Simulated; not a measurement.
# Pu6Co2, PBE: a self-consistent calculation at fixed positions

Program: an electronic-structure code (development build), plane waves with its own PAW datasets. The cell matches entry 2310303 of the Crystallography Open Database, at 1.008 times its volume per atom.

## Input

Lengths are in Å, energies in eV and positions fractional. Keys for the starting density, mixing and convergence are left out.

```yaml
crystal:
  lattice:
    - [1.74241671, 5.50352972, 0.0]
    - [1.74241671, -5.50352972, 0.0]
    - [0.0, 0.0, -9.24609038]
  atoms:
    - { symbol: Pu, position: [0.0778, 0.9222, 0.75], spin: 5.0 }
    - { symbol: Pu, position: [0.9222, 0.0778, 0.25], spin: 5.0 }
    - { symbol: Pu, position: [0.3678, 0.6322, 0.9467], spin: 5.0 }
    - { symbol: Pu, position: [0.6322, 0.3678, 0.4467], spin: 5.0 }
    - { symbol: Pu, position: [0.6322, 0.3678, 0.0533], spin: 5.0 }
    - { symbol: Pu, position: [0.3678, 0.6322, 0.5533], spin: 5.0 }
    - { symbol: Co, position: [0.778, 0.222, 0.75], spin: 3.0 }
    - { symbol: Co, position: [0.222, 0.778, 0.25], spin: 3.0 }
kpoints:
  mp_grid: { grid: [5, 5, 2], shift: [0.5, 0.5, 0.0] }
magnetization:
  spin_polarized: true
scf:
  occupations: { method: fermi_dirac }
hamiltonian:
  pseudopotentials: { kind: paw }
  xc: pbe
basis:
  ecutwfc: 420
```

## Result

- Free energy: -100683.2827 eV per cell, -12585.4103 eV per atom (its zero depends on the PAW datasets)
- Energy extrapolated to zero smearing: -100682.7470 eV per cell
- Valence electrons: 130
- k-points at the start of the run: 26 (the crystal's symmetry wasn't imposed)
- Spin: collinear
- Total spin moment of the cell: about 0.0 μB

Electrons near each atom are the smooth valence density's integral over a sphere (radii in Å: Pu 1.40, Co 1.39). The spheres may overlap, only waves up to 11 Å⁻¹ are summed, and the values aren't ionic charges. The spin moments are the program's own, from other spheres that don't overlap.

| Atom | Electrons | Spin moment, μB |
|---|---|---|
| Pu 1 | 13.40 | 4.77 |
| Pu 2 | 13.40 | -4.77 |
| Pu 3 | 13.50 | 4.57 |
| Pu 4 | 13.50 | -4.57 |
| Pu 5 | 13.50 | -4.57 |
| Pu 6 | 13.50 | 4.57 |
| Co 7 | 16.87 | -0.84 |
| Co 8 | 16.87 | 0.84 |

Long-wave Fourier components of the smooth valence density, as the integral over the cell of the density times exp(-iG·r), in electrons:

| h k l | d, Å | Re | Im |
|---|---|---|---|
| 1 -1 0 | 5.503 | -19.6 | 0.00 |
| 1 -1 1 | 4.729 | -6.28 | 0.00 |
| 1 -1 -1 | 4.729 | 6.28 | 0.00 |
| 0 0 2 | 4.623 | -16.8 | 0.00 |
| 1 -1 2 | 3.540 | 13.0 | 0.00 |
| 1 -1 -2 | 3.540 | 13.0 | 0.00 |
| 0 1 0 | 3.322 | -3.23 | 0.00 |
| 1 0 0 | 3.322 | -3.23 | 0.00 |
| 0 1 1 | 3.127 | 10.5 | 0.00 |
| 0 1 -1 | 3.127 | -10.5 | 0.00 |
| 1 0 1 | 3.127 | -10.5 | 0.00 |
| 1 0 -1 | 3.127 | 10.5 | 0.00 |
| 2 -2 0 | 2.752 | -12.5 | 0.00 |
| 0 1 2 | 2.698 | -29.0 | 0.00 |

This state isn't known to be the ground state. An open f shell has many self-consistent states, and a run often ends in a higher one.
